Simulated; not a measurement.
# K2ZrSe2O6, a composed functional: a self-consistent calculation at fixed positions

Program: an electronic-structure code (development build), plane waves with its own PAW datasets. The cell is a known structure type with other elements put in, at an estimated volume. It was generated, and needn't be a real material.

## Input

Lengths are in Å, energies in eV and positions fractional. Keys for the starting density, mixing and convergence are left out.

```yaml
crystal:
  lattice:
    - [2.87285, 4.975919, 0.0]
    - [-2.87285, 4.975919, 0.0]
    - [0.0, -3.317279, 6.367166]
  atoms:
    - { symbol: K, position: [0.19504, 0.19504, 0.58512] }
    - { symbol: K, position: [0.80496, 0.80496, 0.41488] }
    - { symbol: Zr, position: [0.0, 0.0, 0.0] }
    - { symbol: Se, position: [0.62803, 0.62803, 0.88409] }
    - { symbol: Se, position: [0.37197, 0.37197, 0.11591] }
    - { symbol: O, position: [0.74849, 0.27419, 0.77117] }
    - { symbol: O, position: [0.74849, 0.74849, 0.77117] }
    - { symbol: O, position: [0.27419, 0.74849, 0.77117] }
    - { symbol: O, position: [0.25151, 0.72581, 0.22883] }
    - { symbol: O, position: [0.72581, 0.25151, 0.22883] }
    - { symbol: O, position: [0.25151, 0.25151, 0.22883] }
kpoints:
  mp_grid: { grid: [4, 4, 3], shift: [0.5, 0.5, 0.0] }
magnetization:
  spin_polarized: false
scf:
  occupations: { method: fermi_dirac }
  lower_state_search: "off"
hamiltonian:
  pseudopotentials: { kind: paw }
  xc: { exchange: rpw86, correlation: lda }
basis:
  ecutwfc: 420
```

## Result

- Free energy: -21988.6103 eV per cell, -1998.9646 eV per atom (its zero depends on the PAW datasets)
- Energy extrapolated to zero smearing: -21988.5029 eV per cell
- Valence electrons: 98
- k-points at the start of the run: 16
- Spin: not polarised

Electrons near each atom are the smooth valence density's integral over a sphere (radii in Å: K 1.40, Zr 1.40, Se 1.40, O 0.95). The spheres may overlap, only waves up to 11 Å⁻¹ are summed, and the values aren't ionic charges.

| Atom | Electrons |
|---|---|
| K 1 | 7.84 |
| K 2 | 7.84 |
| Zr 3 | 10.03 |
| Se 4 | 16.58 |
| Se 5 | 16.58 |
| O 6 | 5.78 |
| O 7 | 5.77 |
| O 8 | 5.78 |
| O 9 | 5.78 |
| O 10 | 5.78 |
| O 11 | 5.77 |

Long-wave Fourier components of the smooth valence density, as its integral over the cell times exp(-iG·r), in electrons:

| h k l | d, Å | Re | Im |
|---|---|---|---|
| 0 0 1 | 6.367 | 22.5 | 0.00 |
| 0 1 0 | 4.815 | -6.85 | 0.00 |
| 1 0 0 | 4.815 | -6.85 | 0.00 |
| 1 1 -1 | 4.815 | -6.85 | 0.00 |
| 0 1 -1 | 4.413 | 7.51 | 0.00 |
| 1 0 -1 | 4.413 | 7.51 | 0.00 |
| 1 1 0 | 4.413 | 7.50 | 0.00 |
| 0 1 1 | 3.445 | -23.9 | 0.00 |
| 1 0 1 | 3.445 | -23.9 | 0.00 |
| 1 1 -2 | 3.445 | -23.9 | 0.00 |
| 0 0 2 | 3.184 | -13.0 | 0.00 |
| 0 1 -2 | 3.030 | 33.2 | 0.00 |
| 1 0 -2 | 3.030 | 33.2 | 0.00 |
| 1 1 1 | 3.030 | 33.2 | 0.00 |

This state isn't known to be the ground state.
